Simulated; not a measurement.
# ISr2N, BLYP: a self-consistent calculation at fixed positions

Program: an electronic-structure code (development build), plane waves with its own PAW datasets. The cell is strained, with displaced atoms. It was generated, and needn't be a real material.

## Input

Lengths are in Å, energies in eV and positions fractional. Keys for the starting density, mixing and convergence are left out.

```yaml
crystal:
  lattice:
    - [4.062133, -0.018424, 0.031683]
    - [-2.047023, 3.489588, 0.003293]
    - [0.071435, -2.277849, 7.630635]
  atoms:
    - { symbol: I, position: [0.97753, 0.982375, 0.982698] }
    - { symbol: Sr, position: [0.208055, 0.418508, 0.669975] }
    - { symbol: Sr, position: [0.792644, 0.550977, 0.341822] }
    - { symbol: "N", position: [0.50557, 0.994169, 0.498968] }
kpoints:
  mp_grid: { grid: [5, 5, 3], shift: [0.0, 0.0, 0.5] }
magnetization:
  spin_polarized: false
scf:
  occupations: { method: fermi_dirac }
  lower_state_search: "off"
hamiltonian:
  pseudopotentials: { kind: paw }
  xc: blyp
basis:
  ecutwfc: 420
```

## Result

- Free energy: -15033.9568 eV per cell, -3758.4892 eV per atom (its zero depends on the PAW datasets)
- Energy extrapolated to zero smearing: -15033.9568 eV per cell
- Valence electrons: 42
- k-points at the start of the run: 38
- Spin: not polarised

Electrons near each atom are the smooth valence density's integral over a sphere (radii in Å: I 1.40, Sr 1.40, N 1.02). The spheres may overlap, only waves up to 11 Å⁻¹ are summed, and the values aren't ionic charges.

| Atom | Electrons |
|---|---|
| I 1 | 15.22 |
| Sr 2 | 8.13 |
| Sr 3 | 8.12 |
| N 4 | 4.69 |

Long-wave Fourier components of the smooth valence density, as its integral over the cell times exp(-iG·r), in electrons:

| h k l | d, Å | Re | Im |
|---|---|---|---|
| 0 0 1 | 7.642 | 1.69 | 2.00 |
| 0 0 2 | 3.821 | 10.6 | 3.13 |
| 1 -1 0 | 3.477 | 8.96 | 0.49 |
| 1 0 0 | 3.464 | 10.0 | 1.73 |
| 0 1 -1 | 3.435 | 8.57 | 0.09 |
| 1 -1 1 | 3.375 | 5.31 | 2.63 |
| 0 1 0 | 3.340 | 5.39 | 0.46 |
| 1 0 -1 | 3.324 | 4.90 | -0.16 |
| 1 0 1 | 3.009 | 20.0 | 2.16 |
| 1 -1 -1 | 2.990 | 20.9 | -1.52 |
| 0 1 -2 | 2.960 | 20.7 | 0.22 |
| 1 -1 2 | 2.804 | 12.7 | 1.37 |
| 0 1 1 | 2.787 | 12.9 | 2.33 |
| 1 0 -2 | 2.754 | 12.2 | -0.13 |

This state isn't known to be the ground state.
